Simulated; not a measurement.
# SeFH, a composed functional: a self-consistent calculation at fixed positions

Program: an electronic-structure code (development build), plane waves with its own PAW datasets. The system is an isolated atom, molecule or cluster in a periodic box.

## Input

Lengths are in Å, energies in eV and positions fractional. Keys for the starting density, mixing and convergence are left out.

```yaml
crystal:
  lattice:
    - [12.523736, 0.0, 0.0]
    - [0.0, 12.523736, 0.0]
    - [0.0, 0.0, 12.523736]
  atoms:
    - { symbol: Se, position: [0.5, 0.5, 0.5] }
    - { symbol: F, position: [0.5, 0.5, 0.64142842] }
    - { symbol: H, position: [0.5, 0.5, 0.382442582] }
kpoints:
  mp_grid: { grid: [1, 1, 1], shift: [0.0, 0.0, 0.0] }
magnetization:
  spin_polarized: false
scf:
  occupations: { method: gaussian, width: 0.0139 }
  lower_state_search: "off"
hamiltonian:
  pseudopotentials: { kind: paw }
  xc: { exchange: r2scan, correlation: pbe }
basis:
  ecutwfc: 500
```

## Result

- Free energy: -6297.3878 eV per cell, -2099.1293 eV per atom (its zero depends on the PAW datasets)
- Energy extrapolated to zero smearing: -6297.3776 eV per cell
- Valence electrons: 24
- k-points at the start of the run: 1
- Spin: not polarised

Electrons near each atom are the smooth valence density's integral over a sphere (radii in Å: Se 1.40, F 0.96, H 0.66). The spheres may overlap, only waves up to 11 Å⁻¹ are summed, and the values aren't ionic charges.

| Atom | Electrons |
|---|---|
| Se 1 | 15.34 |
| F 2 | 6.71 |
| H 3 | 0.74 |

Long-wave Fourier components of the smooth valence density, as its integral over the cell times exp(-iG·r), in electrons:

| h k l | d, Å | Re | Im |
|---|---|---|---|
| 0 0 1 | 12.524 | -20.5 | 4.82 |
| 0 1 0 | 12.524 | -23.4 | 0.00 |
| 1 0 0 | 12.524 | -23.4 | 0.00 |
| 0 1 1 | 8.856 | 20.0 | -4.74 |
| 0 1 -1 | 8.856 | 20.0 | 4.74 |
| 1 0 1 | 8.856 | 20.0 | -4.74 |
| 1 0 -1 | 8.856 | 20.0 | 4.74 |
| 1 1 0 | 8.856 | 22.9 | 0.00 |
| 1 -1 0 | 8.856 | 22.9 | 0.00 |
| 1 1 1 | 7.231 | -19.6 | 4.66 |
| 1 1 -1 | 7.231 | -19.6 | -4.66 |
| 1 -1 1 | 7.231 | -19.6 | 4.66 |
| 1 -1 -1 | 7.231 | -19.6 | -4.66 |
| 0 0 2 | 6.262 | 12.9 | -5.63 |

This state isn't known to be the ground state.
